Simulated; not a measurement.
# BaMn2O3, a composed functional: a self-consistent calculation at fixed positions

Program: an electronic-structure code (development build), plane waves with its own PAW datasets. The cell matches entry 2002227 of the Crystallography Open Database, at 1.043 times its volume per atom.

## Input

Lengths are in Å, energies in eV and positions fractional. Keys for the starting density, mixing and convergence are left out.

```yaml
crystal:
  lattice:
    - [0.0, 0.0, 3.602052]
    - [0.0, -4.44679, 0.0]
    - [5.560769, 2.223395, -1.801026]
  atoms:
    - { symbol: Ba, position: [0.5, 0.0, 0.0] }
    - { symbol: Mn, position: [0.1883, 0.6883, 0.3766], spin: 4.5 }
    - { symbol: Mn, position: [0.8117, 0.3117, 0.6234], spin: -4.5 }
    - { symbol: O, position: [0.203, 0.203, 0.406] }
    - { symbol: O, position: [0.797, 0.797, 0.594] }
    - { symbol: O, position: [0.0, 0.5, 0.0] }
kpoints:
  mp_grid: { grid: [5, 4, 3], shift: [0, 0, 0] }
magnetization:
  spin_polarized: true
scf:
  occupations: { method: gaussian, width: 0.1515 }
hamiltonian:
  pseudopotentials: { kind: paw }
  xc: { exchange: pbe, correlation: pbe, exx: { coeff: 0.227 } }
basis:
  ecutwfc: 420
```

## Result

- Free energy: -15456.4822 eV per cell, -2576.0804 eV per atom (its zero depends on the PAW datasets)
- Energy extrapolated to zero smearing: -15456.4822 eV per cell
- Valence electrons: 58
- k-points at the start of the run: 31
- Spin: collinear
- Total spin moment of the cell: about 0.0 μB

Electrons near each atom are the smooth valence density's integral over a sphere (radii in Å: Ba 1.40, Mn 1.40, O 0.95). The spheres may overlap, only waves up to 11 Å⁻¹ are summed, and the values aren't ionic charges. The spin moments are the program's own, from other spheres that don't overlap.

| Atom | Electrons | Spin moment, μB |
|---|---|---|
| Ba 1 | 7.37 | 0.00 |
| Mn 2 | 14.15 | 4.10 |
| Mn 3 | 14.15 | -4.10 |
| O 4 | 5.68 | -0.02 |
| O 5 | 5.68 | 0.02 |
| O 6 | 5.66 | 0.00 |

Long-wave Fourier components of the smooth valence density, as its integral over the cell times exp(-iG·r), in electrons:

| h k l | d, Å | Re | Im |
|---|---|---|---|
| 0 0 1 | 5.561 | -15.5 | 0.00 |
| 0 1 0 | 4.129 | -5.90 | 0.00 |
| 0 1 -1 | 4.129 | -5.90 | 0.00 |
| 1 0 0 | 3.427 | 12.0 | 0.00 |
| 1 0 -1 | 3.427 | 12.0 | 0.00 |
| 0 1 1 | 2.848 | 10.2 | 0.00 |
| 0 1 -2 | 2.848 | 10.2 | 0.00 |
| 1 1 -1 | 2.799 | -18.5 | 0.00 |
| 1 -1 0 | 2.799 | -18.5 | 0.00 |
| 0 0 2 | 2.780 | 11.1 | 0.00 |
| 1 0 1 | 2.583 | -22.1 | 0.00 |
| 1 0 -2 | 2.583 | -22.1 | 0.00 |
| 1 1 0 | 2.500 | 0.36 | 0.00 |
| 1 1 -2 | 2.500 | 0.36 | 0.00 |

This state isn't known to be the ground state.
